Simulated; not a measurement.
# ThAs, a composed functional: a self-consistent calculation at fixed positions

Program: an electronic-structure code (development build), plane waves with its own PAW datasets. The cell is a known structure type with other elements put in, at an estimated volume, with no exact symmetry. It was generated, and needn't be a real material.

## Input

Lengths are in Å, energies in eV and positions fractional. Keys for the starting density, mixing and convergence are left out.

```yaml
crystal:
  lattice:
    - [0.02333502, 3.08861783, 3.11909127]
    - [3.04788614, 0.02723953, 3.11518676]
    - [2.9997608, 3.03658897, 0.07536488]
  atoms:
    - { symbol: Th, position: [0.00703, 0.986752, 0.006906] }
    - { symbol: As, position: [0.499396, 0.502357, 0.506514] }
kpoints:
  mp_grid: { grid: [5, 5, 5], shift: [0.5, 0.5, 0.0] }
magnetization:
  spin_polarized: false
scf:
  occupations: { method: fermi_dirac }
  lower_state_search: "off"
hamiltonian:
  pseudopotentials: { kind: paw }
  xc: { exchange: slater, correlation: pbe }
basis:
  ecutwfc: 420
```

## Result

- Free energy: -17505.6412 eV per cell, -8752.8206 eV per atom (its zero depends on the PAW datasets)
- Energy extrapolated to zero smearing: -17505.6143 eV per cell
- Valence electrons: 27
- k-points at the start of the run: 63
- Spin: not polarised

Electrons near each atom are the smooth valence density's integral over a sphere (radii in Å: Th 1.40, As 1.40). The spheres may overlap, only waves up to 11 Å⁻¹ are summed, and the values aren't ionic charges.

| Atom | Electrons |
|---|---|
| Th 1 | 8.46 |
| As 2 | 14.19 |

Long-wave Fourier components of the smooth valence density, as its integral over the cell times exp(-iG·r), in electrons:

| h k l | d, Å | Re | Im |
|---|---|---|---|
| 1 1 1 | 3.565 | -6.05 | 0.56 |
| 1 0 0 | 3.529 | -6.09 | -0.27 |
| 0 1 0 | 3.525 | -6.10 | 0.59 |
| 0 0 1 | 3.450 | -6.11 | 0.24 |
| 1 1 0 | 3.078 | 14.2 | 0.04 |
| 1 0 1 | 3.048 | 14.0 | -0.71 |
| 0 1 1 | 3.011 | 13.8 | -0.41 |
| 2 1 1 | 2.195 | 9.38 | -0.45 |
| 1 2 1 | 2.179 | 9.27 | -0.40 |
| 1 -1 0 | 2.152 | 9.11 | -0.04 |
| 0 1 -1 | 2.138 | 9.04 | 0.38 |
| 1 1 2 | 2.133 | 8.98 | -0.77 |
| 1 0 -1 | 2.128 | 8.97 | 0.34 |
| 2 2 1 | 1.875 | -5.85 | 0.44 |

This state isn't known to be the ground state.
